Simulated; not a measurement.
# Sr4Fe4O8, PBE: a self-consistent calculation at fixed positions

Program: an electronic-structure code (development build), plane waves with its own PAW datasets. The cell is strained, with displaced atoms. It was generated, and needn't be a real material.

## Input

Lengths are in Å, energies in eV and positions fractional. Keys for the starting density, mixing and convergence are left out.

```yaml
crystal:
  lattice:
    - [8.138938, -0.029476, -0.107961]
    - [-0.014738, 4.08734, -0.059238]
    - [-0.093996, -0.10315, 7.047184]
  atoms:
    - { symbol: Sr, position: [0.238652, 0.496092, 0.242463] }
    - { symbol: Sr, position: [0.253172, 0.576268, 0.765001] }
    - { symbol: Sr, position: [0.738023, 0.502469, 0.308842] }
    - { symbol: Sr, position: [0.75102, 0.546694, 0.752903] }
    - { symbol: Fe, position: [0.023256, 0.047493, 0.976453] }
    - { symbol: Fe, position: [0.003953, 0.011925, 0.52004] }
    - { symbol: Fe, position: [0.541741, 0.01925, 0.968031] }
    - { symbol: Fe, position: [0.493533, 0.996588, 0.51758] }
    - { symbol: O, position: [0.265097, 0.029298, 0.020196] }
    - { symbol: O, position: [0.254959, 0.015941, 0.496612] }
    - { symbol: O, position: [0.749407, 0.981698, 0.995484] }
    - { symbol: O, position: [0.740122, 0.999071, 0.522962] }
    - { symbol: O, position: [0.014389, 0.451077, 0.978402] }
    - { symbol: O, position: [0.984757, 0.486796, 0.493713] }
    - { symbol: O, position: [0.534321, 0.519058, 0.976644] }
    - { symbol: O, position: [0.523811, 0.542572, 0.498034] }
kpoints:
  mp_grid: { grid: [3, 5, 3], shift: [0.5, 0.0, 0.5] }
magnetization:
  spin_polarized: false
scf:
  occupations: { method: fermi_dirac }
  lower_state_search: "off"
hamiltonian:
  pseudopotentials: { kind: paw }
  xc: pbe
basis:
  ecutwfc: 420
```

## Result

- Free energy: -36642.1652 eV per cell, -2290.1353 eV per atom (its zero depends on the PAW datasets)
- Energy extrapolated to zero smearing: -36641.7237 eV per cell
- Valence electrons: 152
- k-points at the start of the run: 23
- Spin: not polarised

Electrons near each atom are the smooth valence density's integral over a sphere (radii in Å: Sr 1.40, Fe 1.40, O 0.95). The spheres may overlap, only waves up to 11 Å⁻¹ are summed, and the values aren't ionic charges.

| Atom | Electrons |
|---|---|
| Sr 1 | 8.07 |
| Sr 2 | 8.10 |
| Sr 3 | 8.23 |
| Sr 4 | 8.21 |
| Fe 5 | 16.33 |
| Fe 6 | 15.58 |
| Fe 7 | 16.18 |
| Fe 8 | 15.92 |
| O 9 | 5.60 |
| O 10 | 5.60 |
| O 11 | 5.67 |
| O 12 | 5.63 |
| O 13 | 5.73 |
| O 14 | 5.62 |
| O 15 | 5.60 |
| O 16 | 5.66 |

Long-wave Fourier components of the smooth valence density, as its integral over the cell times exp(-iG·r), in electrons:

| h k l | d, Å | Re | Im |
|---|---|---|---|
| 1 0 0 | 8.137 | -0.78 | 2.94 |
| 0 0 1 | 7.043 | -2.09 | 10.7 |
| 1 0 -1 | 5.397 | 3.43 | -1.04 |
| 1 0 1 | 5.256 | -2.03 | -2.47 |
| 0 1 0 | 4.086 | 27.7 | -2.30 |
| 2 0 0 | 4.068 | 24.1 | -14.5 |
| 1 -1 0 | 3.663 | 0.79 | 5.58 |
| 1 1 0 | 3.640 | -2.91 | -8.82 |
| 0 1 -1 | 3.580 | 3.89 | -12.6 |
| 2 0 -1 | 3.564 | -2.06 | -18.3 |
| 0 0 2 | 3.522 | 64.6 | 8.18 |
| 0 1 1 | 3.490 | -2.82 | 0.81 |
| 2 0 1 | 3.483 | -0.96 | -3.56 |
| 1 1 -1 | 3.285 | -0.43 | 3.03 |

This state isn't known to be the ground state.
